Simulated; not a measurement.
# Ga2P2, a composed functional: a self-consistent calculation at fixed positions

Program: an electronic-structure code (development build), plane waves with its own PAW datasets. The cell is strained, with displaced atoms. It was generated, and needn't be a real material.

## Input

Lengths are in Å, energies in eV and positions fractional. Keys for the starting density, mixing and convergence are left out.

```yaml
crystal:
  lattice:
    - [-2.685644, 5.394214, 2.751357]
    - [2.704607, 0.012913, 2.744494]
    - [2.719426, 2.714951, -0.001906]
  atoms:
    - { symbol: Ga, position: [0.998083, 0.974868, 0.021074] }
    - { symbol: Ga, position: [0.486941, 0.491375, 0.01581] }
    - { symbol: P, position: [0.127173, 0.394558, 0.248989] }
    - { symbol: P, position: [0.63001, 0.873896, 0.266477] }
kpoints:
  mp_grid: { grid: [3, 6, 6], shift: [0.5, 0.0, 0.5] }
magnetization:
  spin_polarized: false
scf:
  occupations: { method: fermi_dirac }
  lower_state_search: "off"
hamiltonian:
  pseudopotentials: { kind: paw }
  xc: { exchange: r2scan, correlation: pbe }
basis:
  ecutwfc: 500
```

## Result

- Free energy: -9100.0043 eV per cell, -2275.0011 eV per atom (its zero depends on the PAW datasets)
- Energy extrapolated to zero smearing: -9100.0043 eV per cell
- Valence electrons: 36
- k-points at the start of the run: 54
- Spin: not polarised

Electrons near each atom are the smooth valence density's integral over a sphere (radii in Å: Ga 1.40, P 1.39). The spheres may overlap, only waves up to 11 Å⁻¹ are summed, and the values aren't ionic charges.

| Atom | Electrons |
|---|---|
| Ga 1 | 12.34 |
| Ga 2 | 12.31 |
| P 3 | 4.81 |
| P 4 | 4.70 |

Long-wave Fourier components of the smooth valence density, as its integral over the cell times exp(-iG·r), in electrons:

| h k l | d, Å | Re | Im |
|---|---|---|---|
| 1 0 0 | 6.265 | 0.07 | -0.75 |
| 0 1 0 | 3.299 | -0.32 | 1.18 |
| 0 1 1 | 3.275 | 0.03 | 0.70 |
| 1 0 1 | 3.273 | 0.11 | -1.18 |
| 0 0 1 | 3.150 | 18.3 | -6.20 |
| 1 1 1 | 3.147 | 19.1 | 4.68 |
| 2 0 0 | 3.133 | 18.3 | -2.31 |
| 1 -1 0 | 3.127 | 18.3 | 2.92 |
| 1 1 0 | 2.747 | 14.2 | 2.87 |
| 1 -1 -1 | 2.707 | 14.3 | 0.74 |
| 2 0 1 | 2.703 | 14.3 | -0.12 |
| 1 0 -1 | 2.507 | 0.15 | -0.36 |
| 2 1 1 | 2.503 | 0.06 | -0.55 |
| 2 -1 0 | 2.473 | -0.13 | -1.84 |

This state isn't known to be the ground state.
